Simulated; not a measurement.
# Sr2H2I2, PBE: a self-consistent calculation at fixed positions

Program: an electronic-structure code (development build), plane waves with its own PAW datasets. The cell is strained, with displaced atoms. It was generated, and needn't be a real material.

## Input

Lengths are in Å, energies in eV and positions fractional. Keys for the starting density, mixing and convergence are left out.

```yaml
crystal:
  lattice:
    - [4.300813, 0.005318, 0.003272]
    - [0.005318, 4.300203, 0.006697]
    - [0.006326, 0.012946, 8.31669]
  atoms:
    - { symbol: Sr, position: [0.000601, 0.49189, 0.199126] }
    - { symbol: Sr, position: [0.514358, 0.00455, 0.819589] }
    - { symbol: H, position: [0.988681, 0.999929, 0.004498] }
    - { symbol: H, position: [0.511306, 0.480393, 0.998718] }
    - { symbol: I, position: [0.997812, 0.521903, 0.694022] }
    - { symbol: I, position: [0.49376, 0.994918, 0.293289] }
kpoints:
  mp_grid: { grid: [4, 4, 2], shift: [0.5, 0.5, 0.0] }
magnetization:
  spin_polarized: false
scf:
  occupations: { method: fermi_dirac }
  lower_state_search: "off"
hamiltonian:
  pseudopotentials: { kind: paw }
  xc: pbe
basis:
  ecutwfc: 420
```

## Result

- Free energy: -22152.1170 eV per cell, -3692.0195 eV per atom (its zero depends on the PAW datasets)
- Energy extrapolated to zero smearing: -22152.1170 eV per cell
- Valence electrons: 56
- k-points at the start of the run: 16
- Spin: not polarised

Electrons near each atom are the smooth valence density's integral over a sphere (radii in Å: Sr 1.40, H 0.66, I 1.40). The spheres may overlap, only waves up to 11 Å⁻¹ are summed, and the values aren't ionic charges.

| Atom | Electrons |
|---|---|
| Sr 1 | 8.03 |
| Sr 2 | 8.03 |
| H 3 | 0.62 |
| H 4 | 0.62 |
| I 5 | 15.20 |
| I 6 | 15.23 |

Long-wave Fourier components of the smooth valence density, as its integral over the cell times exp(-iG·r), in electrons:

| h k l | d, Å | Re | Im |
|---|---|---|---|
| 0 0 1 | 8.317 | -1.11 | -0.77 |
| 1 0 0 | 4.301 | 0.04 | 0.37 |
| 0 1 0 | 4.300 | 0.12 | 1.57 |
| 0 0 2 | 4.158 | -27.7 | -0.60 |
| 0 1 1 | 3.825 | 0.20 | -13.1 |
| 1 0 1 | 3.823 | -2.68 | 12.6 |
| 1 0 -1 | 3.818 | -0.43 | -11.8 |
| 0 1 -1 | 3.815 | 2.86 | 11.2 |
| 1 1 0 | 3.045 | -28.1 | 0.97 |
| 1 -1 0 | 3.037 | -28.0 | -1.18 |
| 0 1 2 | 2.994 | 0.43 | 16.8 |
| 1 0 2 | 2.992 | 0.15 | -18.1 |
| 1 0 -2 | 2.987 | 0.21 | 18.2 |
| 0 1 -2 | 2.985 | -0.97 | -19.1 |

This state isn't known to be the ground state.
